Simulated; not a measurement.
# Se8B4Sr2, a composed functional: a self-consistent calculation at fixed positions

Program: an electronic-structure code (development build), plane waves with its own PAW datasets. The cell is a known structure type with other elements put in, at an estimated volume. It was generated, and needn't be a real material.

## Input

Lengths are in Å, energies in eV and positions fractional. Keys for the starting density, mixing and convergence are left out.

```yaml
crystal:
  lattice:
    - [6.926513, 0.0, 0.0]
    - [3.463257, -8.180456, 0.0]
    - [2.248228, 0.0, -5.868773]
  atoms:
    - { symbol: Se, position: [0.27856, 0.02848, 0.75774] }
    - { symbol: Se, position: [0.30704, 0.97152, 0.25774] }
    - { symbol: B, position: [0.8687, 0.7326, 0.6278] }
    - { symbol: B, position: [0.6013, 0.2674, 0.1278] }
    - { symbol: B, position: [0.4515, 0.0402, 0.9419] }
    - { symbol: B, position: [0.4917, 0.9598, 0.4419] }
    - { symbol: Se, position: [0.42618, 0.27344, 0.9512] }
    - { symbol: Se, position: [0.69962, 0.72656, 0.4512] }
    - { symbol: Sr, position: [0.89504, 0.3074, 0.53438] }
    - { symbol: Sr, position: [0.20244, 0.6926, 0.03438] }
    - { symbol: Se, position: [0.6853, 0.09604, 0.3305] }
    - { symbol: Se, position: [0.78134, 0.90396, 0.8305] }
    - { symbol: Se, position: [0.14694, 0.5682, 0.5744] }
    - { symbol: Se, position: [0.71514, 0.4318, 0.0744] }
kpoints:
  mp_grid: { grid: [3, 3, 3], shift: [0.0, 0.5, 0.0] }
magnetization:
  spin_polarized: false
scf:
  occupations: { method: fermi_dirac }
  lower_state_search: "off"
hamiltonian:
  pseudopotentials: { kind: paw }
  xc: { exchange: { pbe: 0.46, rpw86: 0.54 }, correlation: pbe }
basis:
  ecutwfc: 420
```

## Result

- Free energy: -51664.3013 eV per cell, -3690.3072 eV per atom (its zero depends on the PAW datasets)
- Energy extrapolated to zero smearing: -51664.3013 eV per cell
- Valence electrons: 160
- k-points at the start of the run: 10
- Spin: not polarised

Electrons near each atom are the smooth valence density's integral over a sphere (radii in Å: Se 1.40, B 1.15, Sr 1.40). The spheres may overlap, only waves up to 11 Å⁻¹ are summed, and the values aren't ionic charges.

| Atom | Electrons |
|---|---|
| Se 1 | 15.36 |
| Se 2 | 15.36 |
| B 3 | 3.34 |
| B 4 | 3.34 |
| B 5 | 3.17 |
| B 6 | 3.17 |
| Se 7 | 15.39 |
| Se 8 | 15.39 |
| Sr 9 | 7.89 |
| Sr 10 | 7.89 |
| Se 11 | 15.37 |
| Se 12 | 15.37 |
| Se 13 | 15.25 |
| Se 14 | 15.25 |

Long-wave Fourier components of the smooth valence density, as its integral over the cell times exp(-iG·r), in electrons:

| h k l | d, Å | Re | Im |
|---|---|---|---|
| 0 1 0 | 8.181 | 21.0 | 0.00 |
| 1 0 0 | 6.015 | -18.8 | 9.22 |
| 1 1 0 | 6.015 | -18.8 | 9.22 |
| 1 0 1 | 5.142 | -4.99 | 7.83 |
| 1 1 1 | 5.142 | 4.99 | -7.83 |
| 0 1 1 | 4.769 | -5.53 | -19.9 |
| 0 1 -1 | 4.769 | 5.53 | -19.9 |
| 1 2 0 | 4.169 | -16.9 | -23.2 |
| 1 -1 0 | 4.169 | -16.9 | -23.2 |
| 0 2 0 | 4.090 | 15.8 | 0.00 |
| 1 2 1 | 3.843 | -5.60 | 11.2 |
| 1 -1 1 | 3.843 | 5.60 | -11.2 |
| 1 0 -1 | 3.639 | -29.4 | -18.8 |
| 1 1 -1 | 3.639 | 29.4 | 18.8 |

This state isn't known to be the ground state.
